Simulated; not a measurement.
# ITa, a composed functional: a self-consistent calculation at fixed positions

Program: an electronic-structure code (development build), plane waves with its own PAW datasets. The cell is disordered. It was generated, and needn't be a real material.

## Input

Lengths are in Å, energies in eV and positions fractional. Keys for the starting density, mixing and convergence are left out.

```yaml
crystal:
  lattice:
    - [3.341063, -0.482056, -0.110422]
    - [0.262256, 3.890432, -0.02995]
    - [-0.127562, -0.493799, 4.067329]
  atoms:
    - { symbol: I, position: [0.42435, 0.75917, 0.17631] }
    - { symbol: Ta, position: [0.951236, 0.179835, 0.724778] }
kpoints:
  mp_grid: { grid: [5, 5, 5], shift: [0.5, 0.5, 0.0] }
magnetization:
  spin_polarized: false
scf:
  occupations: { method: fermi_dirac }
  lower_state_search: "off"
hamiltonian:
  pseudopotentials: { kind: paw }
  xc: { exchange: { slater: 0.55, rpw86: 0.45 }, correlation: lyp }
basis:
  ecutwfc: 420
```

## Result

- Free energy: -17178.2074 eV per cell, -8589.1037 eV per atom (its zero depends on the PAW datasets)
- Energy extrapolated to zero smearing: -17178.1514 eV per cell
- Valence electrons: 30
- k-points at the start of the run: 63
- Spin: not polarised

Electrons near each atom are the smooth valence density's integral over a sphere (radii in Å: I 1.40, Ta 1.40). The spheres may overlap, only waves up to 11 Å⁻¹ are summed, and the values aren't ionic charges.

| Atom | Electrons |
|---|---|
| I 1 | 15.08 |
| Ta 2 | 10.85 |

Long-wave Fourier components of the smooth valence density, as its integral over the cell times exp(-iG·r), in electrons:

| h k l | d, Å | Re | Im |
|---|---|---|---|
| 0 0 1 | 4.058 | 4.16 | -2.54 |
| 0 1 0 | 3.853 | 4.23 | 4.52 |
| 1 0 0 | 3.362 | -2.83 | -2.84 |
| 0 1 -1 | 3.002 | -15.0 | 3.19 |
| 1 0 -1 | 2.664 | 0.94 | -14.5 |
| 1 -1 0 | 2.644 | -3.77 | 13.1 |
| 0 1 1 | 2.624 | 12.7 | 6.59 |
| 1 0 1 | 2.520 | -9.16 | 9.60 |
| 1 1 0 | 2.436 | 6.63 | -11.0 |
| 1 -1 1 | 2.265 | -0.21 | 6.28 |
| 1 1 -1 | 2.215 | 3.92 | -2.66 |
| 1 -1 -1 | 2.168 | -3.35 | -1.65 |
| 0 0 2 | 2.029 | -7.44 | -6.42 |
| 1 1 1 | 1.982 | -2.03 | -2.31 |

This state isn't known to be the ground state.
